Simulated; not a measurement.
# Mg2B8Ni6, r2SCAN: a self-consistent calculation at fixed positions

Program: an electronic-structure code (development build), plane waves with its own PAW datasets. The cell is a known structure type with other elements put in, then strained and with its atoms displaced. It was generated, and needn't be a real material.

## Input

Lengths are in Å, energies in eV and positions fractional. Keys for the starting density, mixing and convergence are left out.

```yaml
crystal:
  lattice:
    - [2.893845, -0.041401, 0.003908]
    - [1.5312, -5.854883, -0.156191]
    - [-0.013091, -0.260255, -9.461847]
  atoms:
    - { symbol: Mg, position: [0.387533, 0.967734, 0.002724] }
    - { symbol: Mg, position: [0.489638, 0.966671, 0.49741] }
    - { symbol: B, position: [0.166513, 0.66136, 0.902659] }
    - { symbol: B, position: [0.813913, 0.313081, 0.391967] }
    - { symbol: B, position: [0.802118, 0.296104, 0.100349] }
    - { symbol: B, position: [0.163291, 0.710111, 0.610377] }
    - { symbol: B, position: [0.364076, 0.231555, 0.755066] }
    - { symbol: B, position: [0.597154, 0.763633, 0.271116] }
    - { symbol: Ni, position: [0.042037, 0.997795, 0.738736] }
    - { symbol: Ni, position: [0.016062, 0.999386, 0.233483] }
    - { symbol: B, position: [0.651773, 0.695776, 0.717125] }
    - { symbol: B, position: [0.44391, 0.277143, 0.248998] }
    - { symbol: Ni, position: [0.223725, 0.612232, 0.394773] }
    - { symbol: Ni, position: [0.850663, 0.369911, 0.900513] }
    - { symbol: Ni, position: [0.8815, 0.350821, 0.618095] }
    - { symbol: Ni, position: [0.131938, 0.625939, 0.114013] }
kpoints:
  mp_grid: { grid: [6, 3, 2], shift: [0.5, 0.5, 0.0] }
magnetization:
  spin_polarized: false
scf:
  occupations: { method: cold, width: 0.1395 }
  lower_state_search: "off"
hamiltonian:
  pseudopotentials: { kind: paw }
  xc: r2scan
basis:
  ecutwfc: 500
```

## Result

- Free energy: -40173.8952 eV per cell, -2510.8685 eV per atom (its zero depends on the PAW datasets)
- Energy extrapolated to zero smearing: -40173.8977 eV per cell
- Valence electrons: 152
- k-points at the start of the run: 18
- Spin: not polarised

Electrons near each atom are the smooth valence density's integral over a sphere (radii in Å: Mg 1.40, B 1.15, Ni 1.38). The spheres may overlap, only waves up to 11 Å⁻¹ are summed, and the values aren't ionic charges.

| Atom | Electrons |
|---|---|
| Mg 1 | 9.28 |
| Mg 2 | 9.27 |
| B 3 | 2.61 |
| B 4 | 2.71 |
| B 5 | 2.89 |
| B 6 | 3.07 |
| B 7 | 3.09 |
| B 8 | 3.03 |
| Ni 9 | 18.31 |
| Ni 10 | 18.41 |
| B 11 | 2.99 |
| B 12 | 3.01 |
| Ni 13 | 18.12 |
| Ni 14 | 18.09 |
| Ni 15 | 18.06 |
| Ni 16 | 17.95 |

Long-wave Fourier components of the smooth valence density, as its integral over the cell times exp(-iG·r), in electrons:

| h k l | d, Å | Re | Im |
|---|---|---|---|
| 0 0 1 | 9.451 | 0.63 | -0.46 |
| 0 1 0 | 5.826 | 0.87 | 0.81 |
| 0 1 1 | 5.085 | 24.2 | 0.71 |
| 0 1 -1 | 4.843 | -25.0 | -2.16 |
| 0 0 2 | 4.726 | -8.14 | -7.01 |
| 0 1 2 | 3.772 | -22.5 | -4.50 |
| 0 1 -2 | 3.576 | -22.4 | 9.44 |
| 0 0 3 | 3.150 | 2.91 | -0.99 |
| 0 2 0 | 2.913 | 28.1 | 4.99 |
| 0 1 3 | 2.837 | 26.7 | -2.67 |
| 0 2 1 | 2.828 | -27.9 | -2.97 |
| 1 1 0 | 2.827 | 27.2 | -13.2 |
| 1 0 0 | 2.789 | 40.6 | -12.4 |
| 0 2 -1 | 2.742 | 30.6 | 5.39 |

This state isn't known to be the ground state.
